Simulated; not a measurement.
# PbPdY, a composed functional: a self-consistent calculation at fixed positions

Program: an electronic-structure code (development build), plane waves with its own PAW datasets. The cell is a known structure type with other elements put in, at an estimated volume. It was generated, and needn't be a real material.

## Input

Lengths are in Å, energies in eV and positions fractional. Keys for the starting density, mixing and convergence are left out.

```yaml
crystal:
  lattice:
    - [0.0, 3.306338, 3.306338]
    - [3.306338, 0.0, 3.306338]
    - [3.306338, 3.306338, 0.0]
  atoms:
    - { symbol: Pb, position: [0.0, 0.0, 0.0] }
    - { symbol: Pd, position: [0.25, 0.25, 0.25] }
    - { symbol: "Y", position: [0.5, 0.5, 0.5] }
kpoints:
  mp_grid: { grid: [5, 5, 5], shift: [0.0, 0.0, 0.0] }
magnetization:
  spin_polarized: false
scf:
  occupations: { method: tetrahedron }
  lower_state_search: "off"
hamiltonian:
  pseudopotentials: { kind: paw }
  xc: { exchange: r2scan, correlation: pbe }
basis:
  ecutwfc: 500
```

## Result

- Free energy: -22765.8765 eV per cell, -7588.6255 eV per atom (its zero depends on the PAW datasets)
- Valence electrons: 43
- k-points at the start of the run: 10
- Spin: not polarised

Electrons near each atom are the smooth valence density's integral over a sphere (radii in Å: Pb 1.40, Pd 1.40, Y 1.40). The spheres may overlap, only waves up to 11 Å⁻¹ are summed, and the values aren't ionic charges.

| Atom | Electrons |
|---|---|
| Pb 1 | 12.20 |
| Pd 2 | 17.49 |
| Y 3 | 8.86 |

Long-wave Fourier components of the smooth valence density, as the integral over the cell of the density times exp(-iG·r), in electrons:

| h k l | d, Å | Re | Im |
|---|---|---|---|
| 1 1 1 | 3.818 | 2.72 | 13.7 |
| 0 0 1 | 3.818 | 2.72 | -13.7 |
| 0 1 0 | 3.818 | 2.72 | -13.7 |
| 1 0 0 | 3.818 | 2.72 | -13.7 |
| 0 1 1 | 3.306 | 1.46 | 0.00 |
| 1 0 1 | 3.306 | 1.46 | 0.00 |
| 1 1 0 | 3.306 | 1.46 | 0.00 |
| 1 1 2 | 2.338 | 18.3 | 0.00 |
| 1 -1 0 | 2.338 | 18.3 | 0.00 |
| 0 1 -1 | 2.338 | 18.3 | 0.00 |
| 1 0 -1 | 2.338 | 18.3 | 0.00 |
| 1 2 1 | 2.338 | 18.3 | 0.00 |
| 2 1 1 | 2.338 | 18.3 | 0.00 |
| 0 1 2 | 1.994 | 1.38 | 7.29 |

This state isn't known to be the ground state.
